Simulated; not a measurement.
# Au4Zn4, PBE: a self-consistent calculation at fixed positions

Program: an electronic-structure code (development build), plane waves with its own PAW datasets. The cell is a crystal's, with a point defect. It was generated, and needn't be a real material.

## Input

Lengths are in Å, energies in eV and positions fractional. Keys for the starting density, mixing and convergence are left out.

```yaml
crystal:
  lattice:
    - [6.214849, 3.117161, -0.037914]
    - [-0.000444, 6.23521, 0.002605]
    - [-0.019608, 0.001302, 3.05423]
  atoms:
    - { symbol: Au, position: [0.99859, 0.067696, 0.009881] }
    - { symbol: Zn, position: [0.965974, 0.533546, 0.088875] }
    - { symbol: Au, position: [0.46221, 0.282451, 0.983688] }
    - { symbol: Au, position: [0.48731, 0.72855, 0.035373] }
    - { symbol: Zn, position: [0.283982, 0.077689, 0.426039] }
    - { symbol: Zn, position: [0.253866, 0.595336, 0.578296] }
    - { symbol: Au, position: [0.751611, 0.345046, 0.501779] }
    - { symbol: Zn, position: [0.762734, 0.877513, 0.443028] }
kpoints:
  mp_grid: { grid: [3, 3, 6], shift: [0.0, 0.0, 0.5] }
magnetization:
  spin_polarized: false
scf:
  occupations: { method: methfessel_paxton, width: 0.0479 }
  lower_state_search: "off"
hamiltonian:
  pseudopotentials: { kind: paw }
  xc: pbe
basis:
  ecutwfc: 420
```

## Result

- Free energy: -65870.5157 eV per cell, -8233.8145 eV per atom (its zero depends on the PAW datasets)
- Energy extrapolated to zero smearing: -65870.5155 eV per cell
- Valence electrons: 124
- k-points at the start of the run: 27
- Spin: not polarised

Electrons near each atom are the smooth valence density's integral over a sphere (radii in Å: Au 1.40, Zn 1.40). The spheres may overlap, only waves up to 11 Å⁻¹ are summed, and the values aren't ionic charges.

| Atom | Electrons |
|---|---|
| Au 1 | 18.32 |
| Zn 2 | 11.43 |
| Au 3 | 18.24 |
| Au 4 | 18.11 |
| Zn 5 | 11.78 |
| Zn 6 | 11.80 |
| Au 7 | 18.43 |
| Zn 8 | 11.36 |

Long-wave Fourier components of the smooth valence density, as its integral over the cell times exp(-iG·r), in electrons:

| h k l | d, Å | Re | Im |
|---|---|---|---|
| 1 0 0 | 6.215 | -7.19 | 3.31 |
| 0 1 0 | 5.574 | -1.96 | -9.41 |
| 1 1 0 | 5.573 | 13.2 | -6.90 |
| 1 -1 0 | 3.451 | 3.38 | 0.60 |
| 2 1 0 | 3.451 | 4.74 | -0.03 |
| 1 2 0 | 3.118 | 3.86 | -18.3 |
| 2 0 0 | 3.107 | 5.57 | 16.9 |
| 0 0 1 | 3.054 | 7.55 | -9.33 |
| 0 2 0 | 2.787 | -2.33 | -6.07 |
| 2 2 0 | 2.787 | -7.11 | -15.9 |
| 1 0 -1 | 2.755 | -6.50 | -2.98 |
| 1 0 1 | 2.727 | 1.44 | -9.07 |
| 0 1 1 | 2.686 | 1.95 | -4.76 |
| 1 1 -1 | 2.684 | 8.46 | -13.1 |

This state isn't known to be the ground state.
